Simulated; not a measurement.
# F6FeNb, r2SCAN +U: a self-consistent calculation at fixed positions

Program: an electronic-structure code (development build), plane waves with its own PAW datasets. The cell matches entry 1000243 of the Crystallography Open Database, at 0.969 times its volume per atom.

## Input

Lengths are in Å, energies in eV and positions fractional. Keys for the starting density, mixing and convergence are left out.

```yaml
crystal:
  lattice:
    - [2.68174428, 1.54830767, 4.64167725]
    - [-2.68174428, 1.54830767, 4.64167725]
    - [0.0, -3.09661533, 4.64167725]
  atoms:
    - { symbol: F, position: [0.3454, 0.1687, 0.7457] }
    - { symbol: F, position: [0.7457, 0.3454, 0.1687] }
    - { symbol: F, position: [0.1687, 0.7457, 0.3454] }
    - { symbol: F, position: [0.6546, 0.8313, 0.2543] }
    - { symbol: F, position: [0.2543, 0.6546, 0.8313] }
    - { symbol: F, position: [0.8313, 0.2543, 0.6546] }
    - { symbol: Fe, position: [0.0, 0.0, 0.0] }
    - { symbol: Nb, position: [0.5, 0.5, 0.5] }
kpoints:
  mp_grid: { grid: [4, 4, 4], shift: [0.0, 0.0, 0.0] }
magnetization:
  spin_polarized: true
scf:
  occupations: { method: fermi_dirac }
hamiltonian:
  pseudopotentials: { kind: paw }
  xc: r2scan
  hubbard:
    projectors: all-electron-ortho-atomic
    sites: [{ species: Fe, l: d, u: 4.8, j: 0.88 }]
basis:
  ecutwfc: 500
```

## Result

- Free energy: -13913.2961 eV per cell, -1739.1620 eV per atom (its zero depends on the PAW datasets)
- Energy extrapolated to zero smearing: -13913.2775 eV per cell
- Valence electrons: 71
- k-points at the start of the run: 36 (the crystal's symmetry wasn't imposed)
- Spin: collinear
- Total spin moment of the cell: about 3.0 μB

Electrons near each atom are the smooth valence density's integral over a sphere (radii in Å: F 0.96, Fe 1.40, Nb 1.40). The spheres may overlap, only waves up to 11 Å⁻¹ are summed, and the values aren't ionic charges. The spin moments are the program's own, from other spheres that don't overlap.

| Atom | Electrons | Spin moment, μB |
|---|---|---|
| F 1 | 6.80 | 0.01 |
| F 2 | 6.80 | 0.01 |
| F 3 | 6.81 | 0.00 |
| F 4 | 6.80 | 0.01 |
| F 5 | 6.80 | 0.01 |
| F 6 | 6.81 | 0.00 |
| Fe 7 | 15.37 | 3.49 |
| Nb 8 | 12.11 | -0.46 |

Eigenvalues of the Hubbard occupation matrices (spin up; spin down):

- Fe 7 3d: 0.99 0.99 1.00 1.00 1.00; 0.03 0.03 0.06 0.09 0.99

Long-wave Fourier components of the smooth valence density, as its integral over the cell times exp(-iG·r), in electrons:

| h k l | d, Å | Re | Im |
|---|---|---|---|
| 1 1 1 | 4.642 | 1.74 | 0.00 |
| 0 0 1 | 4.406 | 2.91 | 0.00 |
| 1 0 0 | 4.406 | 2.92 | 0.00 |
| 0 1 0 | 4.406 | 2.86 | 0.00 |
| 1 1 0 | 3.864 | 29.3 | 0.00 |
| 1 0 1 | 3.864 | 29.3 | 0.00 |
| 0 1 1 | 3.864 | 29.4 | 0.00 |
| 1 1 2 | 2.786 | 9.70 | 0.00 |
| 1 2 1 | 2.786 | 9.78 | 0.00 |
| 2 1 1 | 2.786 | 9.70 | 0.00 |
| 0 1 -1 | 2.682 | 3.54 | 0.00 |
| 1 0 -1 | 2.682 | 3.45 | 0.00 |
| 1 -1 0 | 2.682 | 3.57 | 0.00 |
| 2 2 1 | 2.389 | 4.87 | 0.00 |

This state isn't known to be the ground state.
